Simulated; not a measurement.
# Dy2H6O6, PBE: a self-consistent calculation at fixed positions

Program: an electronic-structure code (development build), plane waves with its own PAW datasets. The cell is strained, with displaced atoms. It was generated, and needn't be a real material.

## Input

Lengths are in Å, energies in eV and positions fractional. Keys for the starting density, mixing and convergence are left out.

```yaml
crystal:
  lattice:
    - [6.421137, 0.006569, -0.006232]
    - [-3.204879, 5.60026, 0.00021]
    - [-0.003547, -0.00191, 3.652409]
  atoms:
    - { symbol: Dy, position: [0.331894, 0.666497, 0.248283] }
    - { symbol: Dy, position: [0.668455, 0.333366, 0.75033] }
    - { symbol: H, position: [0.292456, 0.153275, 0.252051] }
    - { symbol: H, position: [0.140686, 0.290195, 0.752267] }
    - { symbol: H, position: [0.850695, 0.140929, 0.248364] }
    - { symbol: H, position: [0.712977, 0.850606, 0.751255] }
    - { symbol: H, position: [0.858422, 0.708647, 0.245156] }
    - { symbol: H, position: [0.155177, 0.863828, 0.754103] }
    - { symbol: O, position: [0.396464, 0.310935, 0.255188] }
    - { symbol: O, position: [0.083595, 0.392219, 0.74696] }
    - { symbol: O, position: [0.690927, 0.083946, 0.250712] }
    - { symbol: O, position: [0.602229, 0.687724, 0.745968] }
    - { symbol: O, position: [0.919047, 0.608526, 0.245697] }
    - { symbol: O, position: [0.312407, 0.915484, 0.745753] }
kpoints:
  mp_grid: { grid: [3, 3, 5], shift: [0.5, 0.0, 0.5] }
magnetization:
  spin_polarized: false
scf:
  occupations: { method: fermi_dirac }
  lower_state_search: "off"
hamiltonian:
  pseudopotentials: { kind: paw }
  xc: pbe
basis:
  ecutwfc: 420
```

## Result

- Free energy: -24712.1608 eV per cell, -1765.1543 eV per atom (its zero depends on the PAW datasets)
- Energy extrapolated to zero smearing: -24711.3568 eV per cell
- Valence electrons: 82
- k-points at the start of the run: 23
- Spin: not polarised

Electrons near each atom are the smooth valence density's integral over a sphere (radii in Å: Dy 1.40, H 0.66, O 0.95). The spheres may overlap, only waves up to 11 Å⁻¹ are summed, and the values aren't ionic charges.

| Atom | Electrons |
|---|---|
| Dy 1 | 17.70 |
| Dy 2 | 17.70 |
| H 3 | 1.26 |
| H 4 | 1.26 |
| H 5 | 1.25 |
| H 6 | 1.16 |
| H 7 | 1.24 |
| H 8 | 1.28 |
| O 9 | 5.90 |
| O 10 | 5.90 |
| O 11 | 5.89 |
| O 12 | 5.86 |
| O 13 | 5.89 |
| O 14 | 5.91 |

Long-wave Fourier components of the smooth valence density, as its integral over the cell times exp(-iG·r), in electrons:

| h k l | d, Å | Re | Im |
|---|---|---|---|
| 0 1 0 | 5.604 | -18.8 | -0.02 |
| 1 0 0 | 5.576 | -18.6 | -0.06 |
| 1 -1 0 | 5.566 | -19.1 | 0.15 |
| 0 0 1 | 3.652 | -0.18 | 0.00 |
| 1 1 0 | 3.232 | 15.0 | 0.04 |
| 1 -2 0 | 3.226 | 14.6 | 0.09 |
| 2 -1 0 | 3.211 | 14.7 | -0.02 |
| 0 1 -1 | 3.061 | -14.2 | 0.26 |
| 1 0 -1 | 3.058 | 14.2 | 0.25 |
| 0 1 1 | 3.058 | 13.9 | 0.21 |
| 1 -1 -1 | 3.055 | -13.9 | 0.03 |
| 1 0 1 | 3.052 | -13.7 | 0.02 |
| 1 -1 1 | 3.052 | 13.4 | -0.09 |
| 0 2 0 | 2.802 | -13.6 | -0.04 |

This state isn't known to be the ground state.
